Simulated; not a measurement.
# Ba2Ta2O8, r2SCAN: a self-consistent calculation at fixed positions

Program: an electronic-structure code (development build), plane waves with its own PAW datasets. The cell is a known structure type with other elements put in, at an estimated volume. It was generated, and needn't be a real material.

## Input

Lengths are in Å, energies in eV and positions fractional. Keys for the starting density, mixing and convergence are left out.

```yaml
crystal:
  lattice:
    - [4.024714, 0.0, 0.0]
    - [2.012357, -6.976954, 0.0]
    - [0.0, 0.0, -5.602793]
  atoms:
    - { symbol: Ba, position: [0.85248, 0.29504, 0.54] }
    - { symbol: Ba, position: [0.14752, 0.70496, 0.04] }
    - { symbol: Ta, position: [0.41302, 0.17396, 0.0] }
    - { symbol: Ta, position: [0.58698, 0.82604, 0.5] }
    - { symbol: O, position: [0.3024, 0.3952, 0.806] }
    - { symbol: O, position: [0.6976, 0.6048, 0.306] }
    - { symbol: O, position: [0.3318, 0.3364, 0.276] }
    - { symbol: O, position: [0.6682, 0.6636, 0.776] }
    - { symbol: O, position: [0.4708, 0.0584, 0.684] }
    - { symbol: O, position: [0.5292, 0.9416, 0.184] }
    - { symbol: O, position: [0.9224, 0.1552, 0.997] }
    - { symbol: O, position: [0.0776, 0.8448, 0.497] }
kpoints:
  mp_grid: { grid: [5, 3, 3], shift: [0.5, 0.0, 0.0] }
magnetization:
  spin_polarized: false
scf:
  occupations: { method: fermi_dirac, width: 0.1481 }
  lower_state_search: "off"
hamiltonian:
  pseudopotentials: { kind: paw }
  xc: r2scan
basis:
  ecutwfc: 500
```

## Result

- Free energy: -36377.6990 eV per cell, -3031.4749 eV per atom (its zero depends on the PAW datasets)
- Energy extrapolated to zero smearing: -36377.4050 eV per cell
- Valence electrons: 94
- k-points at the start of the run: 16
- Spin: not polarised

Electrons near each atom are the smooth valence density's integral over a sphere (radii in Å: Ba 1.40, Ta 1.40, O 0.95). The spheres may overlap, only waves up to 11 Å⁻¹ are summed, and the values aren't ionic charges.

| Atom | Electrons |
|---|---|
| Ba 1 | 7.49 |
| Ba 2 | 7.49 |
| Ta 3 | 12.24 |
| Ta 4 | 12.24 |
| O 5 | 5.72 |
| O 6 | 5.72 |
| O 7 | 5.70 |
| O 8 | 5.70 |
| O 9 | 5.88 |
| O 10 | 5.88 |
| O 11 | 5.77 |
| O 12 | 5.77 |

Long-wave Fourier components of the smooth valence density, as its integral over the cell times exp(-iG·r), in electrons:

| h k l | d, Å | Re | Im |
|---|---|---|---|
| 0 1 0 | 6.977 | 7.78 | 0.00 |
| 0 1 1 | 4.369 | 3.56 | -13.0 |
| 0 1 -1 | 4.369 | -3.56 | -13.0 |
| 1 0 0 | 3.867 | -17.1 | 0.00 |
| 1 1 0 | 3.867 | -17.1 | 0.00 |
| 0 2 0 | 3.489 | -14.6 | 0.00 |
| 1 0 1 | 3.183 | 0.21 | -9.69 |
| 1 0 -1 | 3.183 | -0.21 | -9.69 |
| 1 1 1 | 3.183 | -0.21 | 9.69 |
| 1 1 -1 | 3.183 | 0.21 | 9.69 |
| 1 2 0 | 3.043 | 4.17 | 0.00 |
| 1 -1 0 | 3.043 | 4.17 | 0.00 |
| 0 2 1 | 2.961 | 4.49 | -18.0 |
| 0 2 -1 | 2.961 | -4.49 | -18.0 |

This state isn't known to be the ground state.
